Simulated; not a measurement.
# SnTl2Cl6Se, PBE: a self-consistent calculation at fixed positions

Program: an electronic-structure code (development build), plane waves with its own PAW datasets. The cell is a crystal's, with a point defect. It was generated, and needn't be a real material.

## Input

Lengths are in Å, energies in eV and positions fractional. Keys for the starting density, mixing and convergence are left out.

```yaml
crystal:
  lattice:
    - [-0.098217, 4.890312, 5.19339]
    - [5.224163, -0.064707, 5.159879]
    - [5.275125, 4.907764, -0.115669]
  atoms:
    - { symbol: Sn, position: [0.043608, 0.970196, 0.992131] }
    - { symbol: Tl, position: [0.265392, 0.259311, 0.264497] }
    - { symbol: Tl, position: [0.770323, 0.806427, 0.729522] }
    - { symbol: Cl, position: [0.8027, 0.197673, 0.233979] }
    - { symbol: Cl, position: [0.266711, 0.765093, 0.211063] }
    - { symbol: Cl, position: [0.260999, 0.739922, 0.806226] }
    - { symbol: Cl, position: [0.797461, 0.224847, 0.746531] }
    - { symbol: Cl, position: [0.254582, 0.233006, 0.735513] }
    - { symbol: Cl, position: [0.760689, 0.765003, 0.246168] }
    - { symbol: Se, position: [0.494964, 0.530745, 0.529343] }
kpoints:
  mp_grid: { grid: [3, 3, 3], shift: [0.0, 0.5, 0.5] }
magnetization:
  spin_polarized: false
scf:
  occupations: { method: fermi_dirac }
  lower_state_search: "off"
hamiltonian:
  pseudopotentials: { kind: paw }
  xc: pbe
basis:
  ecutwfc: 420
```

## Result

- Free energy: -40863.1442 eV per cell, -4086.3144 eV per atom (its zero depends on the PAW datasets)
- Energy extrapolated to zero smearing: -40863.0746 eV per cell
- Valence electrons: 98
- k-points at the start of the run: 14
- Spin: not polarised

Electrons near each atom are the smooth valence density's integral over a sphere (radii in Å: Sn 1.40, Tl 1.40, Cl 1.28, Se 1.40). The spheres may overlap, only waves up to 11 Å⁻¹ are summed, and the values aren't ionic charges.

| Atom | Electrons |
|---|---|
| Sn 1 | 12.71 |
| Tl 2 | 11.07 |
| Tl 3 | 11.08 |
| Cl 4 | 6.21 |
| Cl 5 | 6.37 |
| Cl 6 | 6.37 |
| Cl 7 | 6.24 |
| Cl 8 | 6.21 |
| Cl 9 | 6.20 |
| Se 10 | 14.77 |

Long-wave Fourier components of the smooth valence density, as its integral over the cell times exp(-iG·r), in electrons:

| h k l | d, Å | Re | Im |
|---|---|---|---|
| 0 0 1 | 6.011 | -1.10 | 2.91 |
| 1 0 0 | 5.982 | 0.23 | -4.09 |
| 0 1 0 | 5.941 | 4.80 | 4.54 |
| 1 1 1 | 5.838 | 2.58 | 4.28 |
| 0 1 1 | 5.297 | 15.6 | 3.17 |
| 1 1 0 | 5.232 | 17.0 | 1.60 |
| 1 0 1 | 4.931 | 15.2 | -5.30 |
| 1 0 -1 | 3.777 | 28.5 | -3.97 |
| 1 2 1 | 3.671 | 25.7 | -13.4 |
| 1 -1 0 | 3.627 | 28.8 | 4.82 |
| 0 1 -1 | 3.618 | 27.7 | 1.73 |
| 1 1 2 | 3.592 | 27.6 | -8.62 |
| 2 1 1 | 3.559 | 26.2 | -13.4 |
| 1 -1 -1 | 3.197 | -6.15 | -7.91 |

This state isn't known to be the ground state.
